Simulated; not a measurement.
# La4S8Cu4, PBE: a self-consistent calculation at fixed positions

Program: an electronic-structure code (development build), plane waves with its own PAW datasets. The cell is a crystal's, with a point defect. It was generated, and needn't be a real material.

## Input

Lengths are in Å, energies in eV and positions fractional. Keys for the starting density, mixing and convergence are left out.

```yaml
crystal:
  lattice:
    - [6.421065, -0.093561, 0.219644]
    - [-0.103341, 7.068907, 0.092594]
    - [-0.793327, 0.101573, 6.624238]
  atoms:
    - { symbol: La, position: [0.808489, 0.061284, 0.193192] }
    - { symbol: La, position: [0.21231, 0.54778, 0.300474] }
    - { symbol: La, position: [0.181766, 0.933726, 0.80075] }
    - { symbol: La, position: [0.806205, 0.452061, 0.697474] }
    - { symbol: S, position: [0.427001, 0.621388, 0.723744] }
    - { symbol: S, position: [0.606096, 0.134788, 0.767303] }
    - { symbol: S, position: [0.601656, 0.371694, 0.275043] }
    - { symbol: S, position: [0.415035, 0.8748, 0.21125] }
    - { symbol: Cu, position: [0.42366, 0.181619, 0.439624], spin: 1.0 }
    - { symbol: Cu, position: [0.578398, 0.648675, 0.050172], spin: 1.0 }
    - { symbol: Cu, position: [0.57221, 0.852613, 0.5672], spin: 1.0 }
    - { symbol: S, position: [0.428118, 0.348603, 0.92091] }
    - { symbol: S, position: [0.067969, 0.233448, 0.493792] }
    - { symbol: S, position: [0.912246, 0.739448, 0.010507] }
    - { symbol: S, position: [0.910923, 0.769931, 0.495334] }
    - { symbol: Cu, position: [0.100274, 0.276002, 0.996622], spin: 1.0 }
kpoints:
  mp_grid: { grid: [3, 3, 3], shift: [0.5, 0.5, 0.0] }
magnetization:
  spin_polarized: true
scf:
  occupations: { method: methfessel_paxton, width: 0.1677 }
hamiltonian:
  pseudopotentials: { kind: paw }
  xc: pbe
basis:
  ecutwfc: 420
```

## Result

- Free energy: -58732.1664 eV per cell, -3670.7604 eV per atom (its zero depends on the PAW datasets)
- Energy extrapolated to zero smearing: -58732.1658 eV per cell
- Valence electrons: 168
- k-points at the start of the run: 14
- Spin: collinear, with every site's spin moment under 0.01 μB

Electrons near each atom are the smooth valence density's integral over a sphere (radii in Å: La 1.40, S 1.32, Cu 1.40). The spheres may overlap, only waves up to 11 Å⁻¹ are summed, and the values aren't ionic charges.

| Atom | Electrons |
|---|---|
| La 1 | 8.36 |
| La 2 | 8.34 |
| La 3 | 8.29 |
| La 4 | 8.39 |
| S 5 | 5.66 |
| S 6 | 5.55 |
| S 7 | 5.65 |
| S 8 | 5.50 |
| Cu 9 | 18.87 |
| Cu 10 | 18.92 |
| Cu 11 | 18.84 |
| S 12 | 5.55 |
| S 13 | 5.51 |
| S 14 | 5.55 |
| S 15 | 5.51 |
| Cu 16 | 18.70 |

Long-wave Fourier components of the smooth valence density, as its integral over the cell times exp(-iG·r), in electrons:

| h k l | d, Å | Re | Im |
|---|---|---|---|
| 0 1 0 | 7.065 | 1.68 | -4.39 |
| 0 0 1 | 6.646 | 1.65 | -2.61 |
| 1 0 0 | 6.400 | -29.5 | -0.11 |
| 0 1 1 | 4.909 | -26.8 | 3.04 |
| 1 0 -1 | 4.817 | 23.5 | -4.72 |
| 1 -1 0 | 4.806 | 16.9 | 17.0 |
| 0 1 -1 | 4.775 | -15.0 | -3.33 |
| 1 1 0 | 4.682 | -25.8 | -18.3 |
| 1 0 1 | 4.427 | 17.2 | 1.13 |
| 1 -1 -1 | 4.056 | 18.9 | 21.0 |
| 1 1 -1 | 3.908 | 4.35 | -21.3 |
| 1 1 1 | 3.752 | 30.7 | -23.8 |
| 1 -1 1 | 3.751 | 27.5 | 12.2 |
| 0 2 0 | 3.532 | -29.8 | -3.50 |

This state isn't known to be the ground state.
